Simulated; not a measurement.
# Pr8P8, PBE: a self-consistent calculation at fixed positions

Program: an electronic-structure code (development build), plane waves with its own PAW datasets. The cell is strained, with displaced atoms. It was generated, and needn't be a real material.

## Input

Lengths are in Å, energies in eV and positions fractional. Keys for the starting density, mixing and convergence are left out.

```yaml
crystal:
  lattice:
    - [-3.060184, 5.8123, 2.860067]
    - [5.999173, -0.11992, 5.838778]
    - [3.037904, 5.90994, -3.077627]
  atoms:
    - { symbol: Pr, position: [0.987192, 0.992263, 0.014305] }
    - { symbol: Pr, position: [0.036777, 0.46783, 0.972766] }
    - { symbol: Pr, position: [0.509585, 0.506831, 0.506327] }
    - { symbol: Pr, position: [0.485397, 0.742657, 0.996961] }
    - { symbol: Pr, position: [0.520907, 0.986798, 0.499016] }
    - { symbol: Pr, position: [0.522793, 0.240767, 0.990406] }
    - { symbol: Pr, position: [0.030787, 0.270418, 0.471417] }
    - { symbol: Pr, position: [0.989542, 0.737762, 0.514597] }
    - { symbol: P, position: [0.252872, 0.508546, 0.232583] }
    - { symbol: P, position: [0.238701, 0.0008, 0.278691] }
    - { symbol: P, position: [0.726215, 0.734768, 0.265432] }
    - { symbol: P, position: [0.714521, 0.008749, 0.76812] }
    - { symbol: P, position: [0.74909, 0.269291, 0.239558] }
    - { symbol: P, position: [0.735943, 0.50069, 0.741974] }
    - { symbol: P, position: [0.277005, 0.259274, 0.746434] }
    - { symbol: P, position: [0.262589, 0.763474, 0.750354] }
kpoints:
  mp_grid: { grid: [3, 2, 3], shift: [0.0, 0.0, 0.5] }
magnetization:
  spin_polarized: false
scf:
  occupations: { method: fermi_dirac }
  lower_state_search: "off"
hamiltonian:
  pseudopotentials: { kind: paw }
  xc: pbe
basis:
  ecutwfc: 420
```

## Result

- Free energy: -61540.3835 eV per cell, -3846.2740 eV per atom (its zero depends on the PAW datasets)
- Energy extrapolated to zero smearing: -61538.5906 eV per cell
- Valence electrons: 144
- k-points at the start of the run: 10
- Spin: not polarised

Electrons near each atom are the smooth valence density's integral over a sphere (radii in Å: Pr 1.40, P 1.39). The spheres may overlap, only waves up to 11 Å⁻¹ are summed, and the values aren't ionic charges.

| Atom | Electrons |
|---|---|
| Pr 1 | 10.31 |
| Pr 2 | 10.41 |
| Pr 3 | 10.45 |
| Pr 4 | 10.41 |
| Pr 5 | 10.40 |
| Pr 6 | 10.43 |
| Pr 7 | 10.37 |
| Pr 8 | 10.35 |
| P 9 | 4.58 |
| P 10 | 4.45 |
| P 11 | 4.52 |
| P 12 | 4.56 |
| P 13 | 4.52 |
| P 14 | 4.57 |
| P 15 | 4.55 |
| P 16 | 4.55 |

Long-wave Fourier components of the smooth valence density, as its integral over the cell times exp(-iG·r), in electrons:

| h k l | d, Å | Re | Im |
|---|---|---|---|
| 0 1 0 | 8.366 | -2.90 | -0.24 |
| 0 0 1 | 6.963 | -0.25 | 1.23 |
| 1 0 0 | 6.807 | -3.14 | -0.44 |
| 1 0 1 | 5.858 | -0.01 | -4.23 |
| 1 -1 0 | 5.383 | -1.32 | 5.60 |
| 0 1 1 | 5.365 | 0.45 | -5.17 |
| 0 1 -1 | 5.338 | 3.33 | -1.54 |
| 1 1 0 | 5.182 | -2.04 | 0.25 |
| 1 -1 1 | 4.866 | -0.35 | 1.30 |
| 1 1 1 | 4.734 | 2.63 | 0.85 |
| 1 0 -1 | 4.253 | -0.12 | 1.52 |
| 0 2 0 | 4.183 | -0.21 | 4.06 |
| 1 -1 -1 | 3.834 | -4.48 | 5.77 |
| 1 1 -1 | 3.750 | 8.68 | 4.37 |

This state isn't known to be the ground state.
